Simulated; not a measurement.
# I8Pd4, r2SCAN: a self-consistent calculation at fixed positions

Program: an electronic-structure code (development build), plane waves with its own PAW datasets. The cell is a crystal's, with a point defect. It was generated, and needn't be a real material.

## Input

Lengths are in Å, energies in eV and positions fractional. Keys for the starting density, mixing and convergence are left out.

```yaml
crystal:
  lattice:
    - [6.653451, -0.10121, -0.159228]
    - [-0.130105, 8.468044, 0.024425]
    - [-1.754003, 0.043235, 6.583636]
  atoms:
    - { symbol: I, position: [0.999272, 0.084427, 0.277814] }
    - { symbol: I, position: [0.985478, 0.583013, 0.219123] }
    - { symbol: I, position: [0.975576, 0.914729, 0.755446] }
    - { symbol: I, position: [0.023022, 0.414466, 0.753297] }
    - { symbol: I, position: [0.551809, 0.330939, 0.252233] }
    - { symbol: I, position: [0.456969, 0.84835, 0.224539] }
    - { symbol: Pd, position: [0.447722, 0.675291, 0.711436] }
    - { symbol: I, position: [0.528985, 0.189225, 0.763749] }
    - { symbol: Pd, position: [0.265515, 0.620922, 0.007707] }
    - { symbol: Pd, position: [0.762665, 0.124172, 0.492262] }
    - { symbol: I, position: [0.758316, 0.374724, 0.995134] }
    - { symbol: Pd, position: [0.237523, 0.84583, 0.518776] }
kpoints:
  mp_grid: { grid: [3, 2, 3], shift: [0.5, 0.5, 0.5] }
magnetization:
  spin_polarized: false
scf:
  occupations: { method: fermi_dirac }
  lower_state_search: "off"
hamiltonian:
  pseudopotentials: { kind: paw }
  xc: r2scan
basis:
  ecutwfc: 500
```

## Result

- Free energy: -88160.7148 eV per cell, -7346.7262 eV per atom (its zero depends on the PAW datasets)
- Energy extrapolated to zero smearing: -88160.6683 eV per cell
- Valence electrons: 208
- k-points at the start of the run: 9
- Spin: not polarised

Electrons near each atom are the smooth valence density's integral over a sphere (radii in Å: I 1.40, Pd 1.40). The spheres may overlap, only waves up to 11 Å⁻¹ are summed, and the values aren't ionic charges.

| Atom | Electrons |
|---|---|
| I 1 | 15.17 |
| I 2 | 15.26 |
| I 3 | 15.06 |
| I 4 | 15.14 |
| I 5 | 15.23 |
| I 6 | 15.11 |
| Pd 7 | 17.31 |
| I 8 | 15.29 |
| Pd 9 | 17.33 |
| Pd 10 | 17.42 |
| I 11 | 15.50 |
| Pd 12 | 17.41 |

Long-wave Fourier components of the smooth valence density, as the integral over the cell of the density times exp(-iG·r), in electrons:

| h k l | d, Å | Re | Im |
|---|---|---|---|
| 0 1 0 | 8.465 | -2.02 | 2.27 |
| 0 0 1 | 6.540 | -0.69 | 2.28 |
| 1 0 0 | 6.386 | 2.55 | -1.73 |
| 1 0 -1 | 5.386 | -7.69 | 0.35 |
| 0 1 1 | 5.187 | -43.8 | -2.74 |
| 1 -1 0 | 5.168 | -52.3 | 6.39 |
| 0 1 -1 | 5.163 | -38.3 | 1.33 |
| 1 1 0 | 5.031 | 56.2 | 3.59 |
| 1 -1 -1 | 4.602 | 4.97 | -8.08 |
| 1 1 -1 | 4.488 | -3.03 | 0.01 |
| 0 2 0 | 4.232 | -8.05 | 0.10 |
| 1 0 1 | 4.038 | 3.56 | -1.96 |
| 1 -1 1 | 3.666 | -12.5 | -1.14 |
| 1 1 1 | 3.624 | -18.0 | 3.14 |

This state isn't known to be the ground state.
